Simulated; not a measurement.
# Fe2C2O6, r2SCAN: a self-consistent calculation at fixed positions

Program: an electronic-structure code (development build), plane waves with its own PAW datasets. The cell is a slab in vacuum. It was generated, and needn't be a real material.

## Input

Lengths are in Å, energies in eV and positions fractional. Keys for the starting density, mixing and convergence are left out.

```yaml
crystal:
  lattice:
    - [6.737569, 0.0, 0.0]
    - [-0.734377, 4.988947, 0.0]
    - [0.0, 0.0, 13.061855]
  atoms:
    - { symbol: Fe, position: [0.921996, 0.927524, 0.022979], spin: 4.0 }
    - { symbol: Fe, position: [0.429613, 0.936808, 0.026704], spin: -4.0 }
    - { symbol: C, position: [0.672318, 0.422587, 0.023525] }
    - { symbol: C, position: [0.179507, 0.434551, 0.022008] }
    - { symbol: O, position: [0.538887, 0.280487, 0.067368] }
    - { symbol: O, position: [0.825641, 0.564448, 0.068073] }
    - { symbol: O, position: [0.16841, 0.924979, 0.099052] }
    - { symbol: O, position: [0.817275, 0.063604, 0.146139] }
    - { symbol: O, position: [0.550129, 0.797023, 0.1421] }
    - { symbol: O, position: [0.173809, 0.419374, 0.121385] }
kpoints:
  mp_grid: { grid: [3, 4, 1], shift: [0.5, 0.0, 0.0] }
magnetization:
  spin_polarized: true
scf:
  occupations: { method: fermi_dirac }
hamiltonian:
  pseudopotentials: { kind: paw }
  xc: r2scan
basis:
  ecutwfc: 500
```

## Result

- Free energy: -12868.4799 eV per cell, -1286.8480 eV per atom (its zero depends on the PAW datasets)
- Energy extrapolated to zero smearing: -12868.4696 eV per cell
- Valence electrons: 76
- k-points at the start of the run: 7
- Spin: collinear
- Total spin moment of the cell: about 2.0 μB

Electrons near each atom are the smooth valence density's integral over a sphere (radii in Å: Fe 1.40, C 1.06, O 0.95). The spheres may overlap, only waves up to 11 Å⁻¹ are summed, and the values aren't ionic charges. The spin moments are the program's own, from other spheres that don't overlap.

| Atom | Electrons | Spin moment, μB |
|---|---|---|
| Fe 1 | 15.53 | 3.30 |
| Fe 2 | 15.66 | -3.21 |
| C 3 | 5.25 | 0.12 |
| C 4 | 3.96 | 0.00 |
| O 5 | 6.05 | 0.08 |
| O 6 | 5.87 | 0.17 |
| O 7 | 5.51 | 0.10 |
| O 8 | 5.32 | 1.09 |
| O 9 | 5.37 | -0.19 |
| O 10 | 5.68 | 0.00 |

Long-wave Fourier components of the smooth valence density, as its integral over the cell times exp(-iG·r), in electrons:

| h k l | d, Å | Re | Im |
|---|---|---|---|
| 0 0 1 | 13.062 | 65.4 | -28.0 |
| 1 0 0 | 6.666 | -0.99 | 3.82 |
| 0 0 2 | 6.531 | 40.7 | -41.5 |
| 1 0 1 | 5.937 | 0.94 | 3.32 |
| 1 0 -1 | 5.937 | -2.54 | 2.32 |
| 0 1 0 | 4.989 | 19.9 | 8.41 |
| 1 0 2 | 4.665 | 1.16 | 1.71 |
| 1 0 -2 | 4.665 | -2.16 | 0.43 |
| 0 1 1 | 4.661 | 20.0 | 2.11 |
| 0 1 -1 | 4.661 | 15.6 | 13.1 |
| 0 0 3 | 4.354 | 17.4 | -37.3 |
| 1 -1 0 | 4.306 | -0.15 | -0.27 |
| 1 -1 1 | 4.090 | 4.04 | -3.51 |
| 1 -1 -1 | 4.090 | -4.44 | -3.87 |

This state isn't known to be the ground state.
